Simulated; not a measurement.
# Se2Cr4O8, a composed functional: a self-consistent calculation at fixed positions

Program: an electronic-structure code (development build), plane waves with its own PAW datasets. The cell is a known structure type with other elements put in, at an estimated volume. It was generated, and needn't be a real material.

## Input

Lengths are in Å, energies in eV and positions fractional. Keys for the starting density, mixing and convergence are left out.

```yaml
crystal:
  lattice:
    - [3.0397886, 0.0, 0.0]
    - [1.5198943, -5.01673035, 0.0]
    - [0.0, 0.0, -10.27848232]
  atoms:
    - { symbol: Se, position: [0.1128, 0.7744, 0.75] }
    - { symbol: Se, position: [0.8872, 0.2256, 0.25] }
    - { symbol: Cr, position: [0.3686, 0.2628, 0.9286] }
    - { symbol: Cr, position: [0.6314, 0.7372, 0.4286] }
    - { symbol: Cr, position: [0.6314, 0.7372, 0.0714] }
    - { symbol: Cr, position: [0.3686, 0.2628, 0.5714] }
    - { symbol: O, position: [0.0, 0.0, 0.0] }
    - { symbol: O, position: [0.0, 0.0, 0.5] }
    - { symbol: O, position: [0.4656, 0.0688, 0.75] }
    - { symbol: O, position: [0.5344, 0.9312, 0.25] }
    - { symbol: O, position: [0.264, 0.472, 0.3891] }
    - { symbol: O, position: [0.736, 0.528, 0.8891] }
    - { symbol: O, position: [0.736, 0.528, 0.6109] }
    - { symbol: O, position: [0.264, 0.472, 0.1109] }
kpoints:
  mp_grid: { grid: [6, 4, 2], shift: [0.5, 0.5, 0.0] }
magnetization:
  spin_polarized: false
scf:
  occupations: { method: fermi_dirac }
  lower_state_search: "off"
hamiltonian:
  pseudopotentials: { kind: paw }
  xc: { exchange: pbe, correlation: pbe }
basis:
  ecutwfc: 420
```

## Result

- Free energy: -28978.1576 eV per cell, -2069.8684 eV per atom (its zero depends on the PAW datasets)
- Energy extrapolated to zero smearing: -28977.7282 eV per cell
- Valence electrons: 136
- k-points at the start of the run: 24
- Spin: not polarised

Electrons near each atom are the smooth valence density's integral over a sphere (radii in Å: Se 1.40, Cr 1.40, O 0.95). The spheres may overlap, only waves up to 11 Å⁻¹ are summed, and the values aren't ionic charges.

| Atom | Electrons |
|---|---|
| Se 1 | 14.77 |
| Se 2 | 14.77 |
| Cr 3 | 13.46 |
| Cr 4 | 13.46 |
| Cr 5 | 13.46 |
| Cr 6 | 13.46 |
| O 7 | 5.58 |
| O 8 | 5.58 |
| O 9 | 5.59 |
| O 10 | 5.59 |
| O 11 | 5.58 |
| O 12 | 5.58 |
| O 13 | 5.58 |
| O 14 | 5.58 |

Long-wave Fourier components of the smooth valence density, as its integral over the cell times exp(-iG·r), in electrons:

| h k l | d, Å | Re | Im |
|---|---|---|---|
| 0 0 2 | 5.139 | 6.30 | 0.00 |
| 0 1 0 | 5.017 | -0.43 | 0.00 |
| 0 1 1 | 4.508 | -4.19 | 0.00 |
| 0 1 -1 | 4.508 | 4.19 | 0.00 |
| 0 1 2 | 3.590 | -8.05 | 0.00 |
| 0 1 -2 | 3.590 | -8.05 | 0.00 |
| 1 0 0 | 2.909 | -9.81 | 0.00 |
| 1 1 0 | 2.909 | -9.81 | 0.00 |
| 0 1 3 | 2.829 | 48.7 | 0.00 |
| 0 1 -3 | 2.829 | -48.7 | 0.00 |
| 1 0 1 | 2.799 | 15.8 | 0.00 |
| 1 0 -1 | 2.799 | -15.8 | 0.00 |
| 1 1 1 | 2.799 | -15.8 | 0.00 |
| 1 1 -1 | 2.799 | 15.8 | 0.00 |

This state isn't known to be the ground state.
